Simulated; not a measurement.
# Sm2Te2O8, BLYP: a self-consistent calculation at fixed positions

Program: an electronic-structure code (development build), plane waves with its own PAW datasets. The cell is a known structure type with other elements put in, then strained and with its atoms displaced. It was generated, and needn't be a real material.

## Input

Lengths are in Å, energies in eV and positions fractional. Keys for the starting density, mixing and convergence are left out.

```yaml
crystal:
  lattice:
    - [-0.443146, -0.004031, 5.517733]
    - [5.844898, 0.008645, 0.007514]
    - [2.709787, 6.026034, 2.758939]
  atoms:
    - { symbol: Sm, position: [0.856173, 0.131685, 0.231203] }
    - { symbol: Sm, position: [0.144809, 0.861833, 0.748238] }
    - { symbol: Te, position: [0.344463, 0.571605, 0.325969] }
    - { symbol: Te, position: [0.644688, 0.381039, 0.744804] }
    - { symbol: O, position: [0.460811, 0.328673, 0.480029] }
    - { symbol: O, position: [0.107035, 0.786056, 0.429519] }
    - { symbol: O, position: [0.526487, 0.714164, 0.556884] }
    - { symbol: O, position: [0.929609, 0.245473, 0.580734] }
    - { symbol: O, position: [0.793838, 0.381558, 0.941259] }
    - { symbol: O, position: [0.250139, 0.158044, 0.928209] }
    - { symbol: O, position: [0.197832, 0.529805, 0.089437] }
    - { symbol: O, position: [0.700661, 0.790019, 0.139409] }
kpoints:
  mp_grid: { grid: [4, 4, 3], shift: [0.0, 0.0, 0.0] }
magnetization:
  spin_polarized: false
scf:
  occupations: { method: fermi_dirac }
  lower_state_search: "off"
hamiltonian:
  pseudopotentials: { kind: paw }
  xc: blyp
basis:
  ecutwfc: 420
```

## Result

- Free energy: -35071.0908 eV per cell, -2922.5909 eV per atom (its zero depends on the PAW datasets)
- Energy extrapolated to zero smearing: -35070.6469 eV per cell
- Valence electrons: 112
- k-points at the start of the run: 26
- Spin: not polarised

Electrons near each atom are the smooth valence density's integral over a sphere (radii in Å: Sm 1.40, Te 1.40, O 0.95). The spheres may overlap, only waves up to 11 Å⁻¹ are summed, and the values aren't ionic charges.

| Atom | Electrons |
|---|---|
| Sm 1 | 13.55 |
| Sm 2 | 13.44 |
| Te 3 | 14.66 |
| Te 4 | 14.28 |
| O 5 | 5.81 |
| O 6 | 5.59 |
| O 7 | 5.58 |
| O 8 | 5.62 |
| O 9 | 5.76 |
| O 10 | 5.58 |
| O 11 | 5.52 |
| O 12 | 5.65 |

Long-wave Fourier components of the smooth valence density, as its integral over the cell times exp(-iG·r), in electrons:

| h k l | d, Å | Re | Im |
|---|---|---|---|
| 0 0 1 | 6.024 | -7.28 | 0.29 |
| 0 1 1 | 5.251 | 9.83 | -5.50 |
| 0 1 0 | 5.240 | -12.0 | -4.35 |
| 1 0 0 | 5.019 | 0.50 | -2.26 |
| 1 0 1 | 5.015 | 7.01 | 4.71 |
| 1 -1 0 | 4.174 | -0.39 | 2.83 |
| 1 1 1 | 3.858 | 2.89 | 1.17 |
| 1 -1 -1 | 3.436 | -40.0 | 0.82 |
| 1 -1 1 | 3.426 | 36.3 | -7.12 |
| 0 1 2 | 3.311 | -3.55 | -6.45 |
| 0 1 -1 | 3.302 | -2.63 | -7.17 |
| 1 1 2 | 3.250 | -33.5 | 4.86 |
| 1 0 -1 | 3.249 | 8.06 | 5.72 |
| 1 1 0 | 3.247 | 36.6 | -0.32 |

This state isn't known to be the ground state.
